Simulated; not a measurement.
# PdZn, PBE: a self-consistent calculation at fixed positions

Program: an electronic-structure code (development build), plane waves with its own PAW datasets. The cell is a known structure type with other elements put in, then strained and with its atoms displaced. It was generated, and needn't be a real material.

## Input

Lengths are in Å, energies in eV and positions fractional. Keys for the starting density, mixing and convergence are left out.

```yaml
crystal:
  lattice:
    - [2.970378, 0.03083, -0.030213]
    - [0.03083, 2.922406, 0.018316]
    - [-0.030213, 0.018316, 2.96848]
  atoms:
    - { symbol: Pd, position: [0.011479, 0.038696, 0.97859] }
    - { symbol: Zn, position: [0.595631, 0.552453, 0.452148] }
kpoints:
  mp_grid: { grid: [6, 6, 6], shift: [0.5, 0.5, 0.0] }
magnetization:
  spin_polarized: false
scf:
  occupations: { method: fermi_dirac }
  lower_state_search: "off"
hamiltonian:
  pseudopotentials: { kind: paw }
  xc: pbe
basis:
  ecutwfc: 420
```

## Result

- Free energy: -10292.5231 eV per cell, -5146.2615 eV per atom (its zero depends on the PAW datasets)
- Energy extrapolated to zero smearing: -10292.5145 eV per cell
- Valence electrons: 30
- k-points at the start of the run: 108
- Spin: not polarised

Electrons near each atom are the smooth valence density's integral over a sphere (radii in Å: Pd 1.40, Zn 1.40). The spheres may overlap, only waves up to 11 Å⁻¹ are summed, and the values aren't ionic charges.

| Atom | Electrons |
|---|---|
| Pd 1 | 17.63 |
| Zn 2 | 11.86 |

Long-wave Fourier components of the smooth valence density, as its integral over the cell times exp(-iG·r), in electrons:

| h k l | d, Å | Re | Im |
|---|---|---|---|
| 1 0 0 | 2.969 | 4.62 | 3.95 |
| 0 0 1 | 2.968 | 3.44 | -0.94 |
| 0 1 0 | 2.922 | 3.21 | -0.05 |
| 1 0 -1 | 2.121 | 12.0 | -6.88 |
| 1 1 0 | 2.105 | 11.5 | -7.78 |
| 0 1 1 | 2.095 | 14.5 | -1.05 |
| 1 0 1 | 2.078 | 14.0 | -1.46 |
| 0 1 -1 | 2.069 | 12.5 | -6.71 |
| 1 -1 0 | 2.061 | 13.9 | -0.43 |
| 1 1 -1 | 1.721 | 3.29 | 2.77 |
| 1 1 1 | 1.713 | 1.09 | 2.25 |
| 1 -1 -1 | 1.712 | 0.99 | 3.21 |
| 1 -1 1 | 1.675 | -0.26 | 1.47 |
| 2 0 0 | 1.485 | 5.80 | -5.05 |

This state isn't known to be the ground state.
